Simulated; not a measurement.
# Ga2Ni4, r2SCAN: a self-consistent calculation at fixed positions

Program: an electronic-structure code (development build), plane waves with its own PAW datasets. The cell is a known structure type with other elements put in, at an estimated volume. It was generated, and needn't be a real material.

## Input

Lengths are in Å, energies in eV and positions fractional. Keys for the starting density, mixing and convergence are left out.

```yaml
crystal:
  lattice:
    - [-2.790184, 2.790184, 2.374256]
    - [2.790184, -2.790184, 2.374256]
    - [2.790184, 2.790184, -2.374256]
  atoms:
    - { symbol: Ga, position: [0.25, 0.25, 0.0] }
    - { symbol: Ga, position: [0.75, 0.75, 0.0] }
    - { symbol: Ni, position: [0.6677, 0.1677, 0.8354] }
    - { symbol: Ni, position: [0.1677, 0.3323, 0.5] }
    - { symbol: Ni, position: [0.3323, 0.8323, 0.1646] }
    - { symbol: Ni, position: [0.8323, 0.6677, 0.5] }
kpoints:
  mp_grid: { grid: [5, 5, 5], shift: [0.5, 0.5, 0.5] }
magnetization:
  spin_polarized: false
scf:
  occupations: { method: fermi_dirac, width: 0.1049 }
  lower_state_search: "off"
hamiltonian:
  pseudopotentials: { kind: paw }
  xc: r2scan
basis:
  ecutwfc: 500
```

## Result

- Free energy: -30961.7914 eV per cell, -5160.2986 eV per atom (its zero depends on the PAW datasets)
- Energy extrapolated to zero smearing: -30961.7177 eV per cell
- Valence electrons: 98
- k-points at the start of the run: 18
- Spin: not polarised

Electrons near each atom are the smooth valence density's integral over a sphere (radii in Å: Ga 1.40, Ni 1.38). The spheres may overlap, only waves up to 11 Å⁻¹ are summed, and the values aren't ionic charges.

| Atom | Electrons |
|---|---|
| Ga 1 | 12.73 |
| Ga 2 | 12.73 |
| Ni 3 | 17.63 |
| Ni 4 | 17.63 |
| Ni 5 | 17.63 |
| Ni 6 | 17.63 |

Long-wave Fourier components of the smooth valence density, as its integral over the cell times exp(-iG·r), in electrons:

| h k l | d, Å | Re | Im |
|---|---|---|---|
| 0 0 1 | 3.946 | 5.83 | 0.00 |
| 1 -1 0 | 3.946 | 5.83 | 0.00 |
| 1 -1 1 | 2.790 | -9.53 | 0.00 |
| 1 -1 -1 | 2.790 | -9.53 | 0.00 |
| 1 1 -1 | 2.374 | 32.0 | 0.00 |
| 0 1 1 | 2.209 | 33.8 | 0.00 |
| 0 1 -2 | 2.209 | -33.8 | 0.00 |
| 1 0 1 | 2.209 | -33.8 | 0.00 |
| 1 0 -2 | 2.209 | 33.8 | 0.00 |
| 1 -2 0 | 2.209 | -33.8 | 0.00 |
| 1 -2 1 | 2.209 | 33.8 | 0.00 |
| 2 -1 0 | 2.209 | 33.8 | 0.00 |
| 2 -1 -1 | 2.209 | -33.8 | 0.00 |
| 0 2 -1 | 2.034 | -24.4 | 0.00 |

This state isn't known to be the ground state.
